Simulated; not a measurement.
# Sc4Si8Rh4, a composed functional: a self-consistent calculation at fixed positions

Program: an electronic-structure code (development build), plane waves with its own PAW datasets. The cell is strained, with displaced atoms. It was generated, and needn't be a real material.

## Input

Lengths are in Å, energies in eV and positions fractional. Keys for the starting density, mixing and convergence are left out.

```yaml
crystal:
  lattice:
    - [6.454962, -0.00135, 0.190608]
    - [-0.000864, 3.937363, 0.047962]
    - [0.288306, 0.113406, 9.660843]
  atoms:
    - { symbol: Sc, position: [0.211136, 0.258273, 0.338618] }
    - { symbol: Sc, position: [0.239647, 0.772479, 0.822294] }
    - { symbol: Sc, position: [0.738788, 0.220693, 0.198429] }
    - { symbol: Sc, position: [0.767324, 0.709049, 0.690253] }
    - { symbol: Si, position: [0.252839, 0.290497, 0.023586] }
    - { symbol: Si, position: [0.259298, 0.712335, 0.522193] }
    - { symbol: Si, position: [0.738412, 0.192279, 0.465362] }
    - { symbol: Si, position: [0.769919, 0.75602, 0.969627] }
    - { symbol: Rh, position: [0.584908, 0.236556, 0.907676] }
    - { symbol: Rh, position: [0.944967, 0.779278, 0.422893] }
    - { symbol: Rh, position: [0.037855, 0.263724, 0.580831] }
    - { symbol: Rh, position: [0.44202, 0.78434, 0.088163] }
    - { symbol: Si, position: [0.983326, 0.283309, 0.828828] }
    - { symbol: Si, position: [0.552615, 0.761169, 0.334311] }
    - { symbol: Si, position: [0.477881, 0.248585, 0.673633] }
    - { symbol: Si, position: [0.020112, 0.748925, 0.15712] }
kpoints:
  mp_grid: { grid: [3, 5, 2], shift: [0.5, 0.5, 0.5] }
magnetization:
  spin_polarized: false
scf:
  occupations: { method: gaussian, width: 0.055 }
  lower_state_search: "off"
hamiltonian:
  pseudopotentials: { kind: paw }
  xc: { exchange: r2scan, correlation: pbesol }
basis:
  ecutwfc: 500
```

## Result

- Free energy: -39408.6221 eV per cell, -2463.0389 eV per atom (its zero depends on the PAW datasets)
- Energy extrapolated to zero smearing: -39408.6173 eV per cell
- Valence electrons: 144
- k-points at the start of the run: 15
- Spin: not polarised

Electrons near each atom are the smooth valence density's integral over a sphere (radii in Å: Sc 1.40, Si 1.40, Rh 1.40). The spheres may overlap, only waves up to 11 Å⁻¹ are summed, and the values aren't ionic charges.

| Atom | Electrons |
|---|---|
| Sc 1 | 9.76 |
| Sc 2 | 9.73 |
| Sc 3 | 9.81 |
| Sc 4 | 9.79 |
| Si 5 | 3.71 |
| Si 6 | 3.82 |
| Si 7 | 4.13 |
| Si 8 | 3.83 |
| Rh 9 | 16.73 |
| Rh 10 | 16.96 |
| Rh 11 | 16.89 |
| Rh 12 | 16.65 |
| Si 13 | 3.69 |
| Si 14 | 3.58 |
| Si 15 | 3.50 |
| Si 16 | 3.49 |

Long-wave Fourier components of the smooth valence density, as its integral over the cell times exp(-iG·r), in electrons:

| h k l | d, Å | Re | Im |
|---|---|---|---|
| 0 0 1 | 9.646 | -2.36 | 1.16 |
| 1 0 0 | 6.446 | 5.15 | 4.66 |
| 1 0 1 | 5.513 | -43.9 | 1.39 |
| 1 0 -1 | 5.219 | -40.7 | -0.70 |
| 0 0 2 | 4.823 | 9.37 | 3.87 |
| 1 0 2 | 3.977 | 5.14 | -1.00 |
| 0 1 0 | 3.937 | 4.86 | -0.44 |
| 1 0 -2 | 3.756 | -0.24 | -4.23 |
| 0 1 1 | 3.676 | 6.39 | -2.55 |
| 0 1 -1 | 3.615 | -0.22 | 6.91 |
| 1 -1 0 | 3.362 | -6.23 | 1.64 |
| 1 1 0 | 3.357 | 0.39 | -0.06 |
| 2 0 0 | 3.223 | 7.02 | -4.08 |
| 1 1 1 | 3.223 | 17.6 | -0.28 |

This state isn't known to be the ground state.
